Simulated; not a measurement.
# Co2C2O6, a composed functional +U: a self-consistent calculation at fixed positions

Program: an electronic-structure code (development build), plane waves with its own PAW datasets. The cell is strained, with displaced atoms. It was generated, and needn't be a real material.

## Input

Lengths are in Å, energies in eV and positions fractional. Keys for the starting density, mixing and convergence are left out.

```yaml
crystal:
  lattice:
    - [4.538675, 0.012899, 0.025994]
    - [-2.258167, 3.876145, -0.016541]
    - [0.020364, -2.592771, 4.973566]
  atoms:
    - { symbol: Co, position: [0.002085, 0.003123, 0.004969] }
    - { symbol: Co, position: [0.506612, 0.999657, 0.495432] }
    - { symbol: C, position: [0.252851, 0.502722, 0.749336] }
    - { symbol: C, position: [0.75029, 0.484334, 0.245538] }
    - { symbol: O, position: [0.532495, 0.50662, 0.758891] }
    - { symbol: O, position: [0.243515, 0.778409, 0.754067] }
    - { symbol: O, position: [0.969082, 0.220308, 0.747195] }
    - { symbol: O, position: [0.465559, 0.495269, 0.248467] }
    - { symbol: O, position: [0.750444, 0.229346, 0.26283] }
    - { symbol: O, position: [0.02905, 0.766412, 0.255733] }
kpoints:
  mp_grid: { grid: [5, 5, 4], shift: [0.5, 0.0, 0.0] }
magnetization:
  spin_polarized: false
scf:
  occupations: { method: fermi_dirac, width: 0.1246 }
  lower_state_search: "off"
hamiltonian:
  pseudopotentials: { kind: paw }
  xc: { exchange: { pbe: 0.3, b88: 0.7 }, correlation: lyp }
  hubbard:
    projectors: all-electron-ortho-atomic
    sites: [{ species: Co, l: d, u_eff: 3.87 }]
basis:
  ecutwfc: 420
```

## Result

- Free energy: -14171.6034 eV per cell, -1417.1603 eV per atom (its zero depends on the PAW datasets)
- Energy extrapolated to zero smearing: -14171.4491 eV per cell
- Valence electrons: 78
- k-points at the start of the run: 51
- Spin: not polarised

Electrons near each atom are the smooth valence density's integral over a sphere (radii in Å: Co 1.39, C 1.06, O 0.95). The spheres may overlap, only waves up to 11 Å⁻¹ are summed, and the values aren't ionic charges.

| Atom | Electrons |
|---|---|
| Co 1 | 16.69 |
| Co 2 | 16.75 |
| C 3 | 6.28 |
| C 4 | 6.48 |
| O 5 | 6.03 |
| O 6 | 6.05 |
| O 7 | 6.02 |
| O 8 | 5.97 |
| O 9 | 6.17 |
| O 10 | 6.06 |

Eigenvalues of the Hubbard occupation matrices (for one spin):

- Co 1 3d: 0.20 0.59 0.99 0.99 0.99
- Co 2 3d: 0.24 0.54 0.99 0.99 0.99

Long-wave Fourier components of the smooth valence density, as the integral over the cell of the density times exp(-iG·r), in electrons:

| h k l | d, Å | Re | Im |
|---|---|---|---|
| 0 0 1 | 4.971 | -0.15 | -0.87 |
| 1 0 0 | 3.807 | 0.28 | 0.39 |
| 1 -1 0 | 3.771 | -0.62 | 0.41 |
| 0 1 -1 | 3.759 | 0.13 | 0.29 |
| 1 -1 1 | 3.477 | 16.4 | 0.01 |
| 1 0 -1 | 3.463 | 15.7 | -1.21 |
| 0 1 0 | 3.441 | 15.3 | -0.33 |
| 1 0 1 | 2.716 | 31.8 | -0.92 |
| 0 1 -2 | 2.692 | 32.9 | 0.03 |
| 1 -1 -1 | 2.683 | 32.9 | -1.02 |
| 0 0 2 | 2.486 | -3.90 | 1.17 |
| 1 -1 2 | 2.383 | 0.84 | -1.02 |
| 1 0 -2 | 2.365 | 0.14 | 1.85 |
| 0 1 1 | 2.363 | -0.69 | -0.08 |

This state isn't known to be the ground state. Spin polarisation was switched off, and a magnetic state may lie much lower.
